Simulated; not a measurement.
# TiO3Nd, PBE: a self-consistent calculation at fixed positions

Program: an electronic-structure code (development build), plane waves with its own PAW datasets. The cell is a known structure type with other elements put in, at an estimated volume. It was generated, and needn't be a real material.

## Input

Lengths are in Å, energies in eV and positions fractional. Keys for the starting density, mixing and convergence are left out.

```yaml
crystal:
  lattice:
    - [3.803489, 0.0, 0.0]
    - [0.0, 3.803489, 0.0]
    - [0.0, 0.0, 3.803489]
  atoms:
    - { symbol: Ti, position: [0.5, 0.5, 0.5] }
    - { symbol: O, position: [0.5, 0.5, 0.0] }
    - { symbol: O, position: [0.0, 0.5, 0.5] }
    - { symbol: O, position: [0.5, 0.0, 0.5] }
    - { symbol: Nd, position: [0.0, 0.0, 0.0] }
kpoints:
  mp_grid: { grid: [5, 5, 5], shift: [0.0, 0.0, 0.0] }
magnetization:
  spin_polarized: false
scf:
  occupations: { method: fermi_dirac }
  lower_state_search: "off"
hamiltonian:
  pseudopotentials: { kind: paw }
  xc: pbe
basis:
  ecutwfc: 420
```

## Result

- Free energy: -11539.3022 eV per cell, -2307.8604 eV per atom (its zero depends on the PAW datasets)
- Energy extrapolated to zero smearing: -11539.0294 eV per cell
- Valence electrons: 44
- k-points at the start of the run: 10
- Spin: not polarised

Electrons near each atom are the smooth valence density's integral over a sphere (radii in Å: Ti 1.40, O 0.95, Nd 1.40). The spheres may overlap, only waves up to 11 Å⁻¹ are summed, and the values aren't ionic charges.

| Atom | Electrons |
|---|---|
| Ti 1 | 12.76 |
| O 2 | 5.80 |
| O 3 | 5.80 |
| O 4 | 5.80 |
| Nd 5 | 11.53 |

Long-wave Fourier components of the smooth valence density, as the integral over the cell of the density times exp(-iG·r), in electrons:

| h k l | d, Å | Re | Im |
|---|---|---|---|
| 0 0 1 | 3.804 | -5.14 | 0.00 |
| 0 1 0 | 3.804 | -5.14 | 0.00 |
| 1 0 0 | 3.804 | -5.14 | 0.00 |
| 0 1 1 | 2.689 | 8.17 | 0.00 |
| 0 1 -1 | 2.689 | 8.17 | 0.00 |
| 1 0 1 | 2.689 | 8.17 | 0.00 |
| 1 0 -1 | 2.689 | 8.17 | 0.00 |
| 1 1 0 | 2.689 | 8.17 | 0.00 |
| 1 -1 0 | 2.689 | 8.17 | 0.00 |
| 1 1 1 | 2.196 | 8.94 | 0.00 |
| 1 1 -1 | 2.196 | 8.94 | 0.00 |
| 1 -1 1 | 2.196 | 8.94 | 0.00 |
| 1 -1 -1 | 2.196 | 8.94 | 0.00 |
| 0 0 2 | 1.902 | 15.8 | 0.00 |

This state isn't known to be the ground state. Spin polarisation was switched off, and a magnetic state may lie much lower.
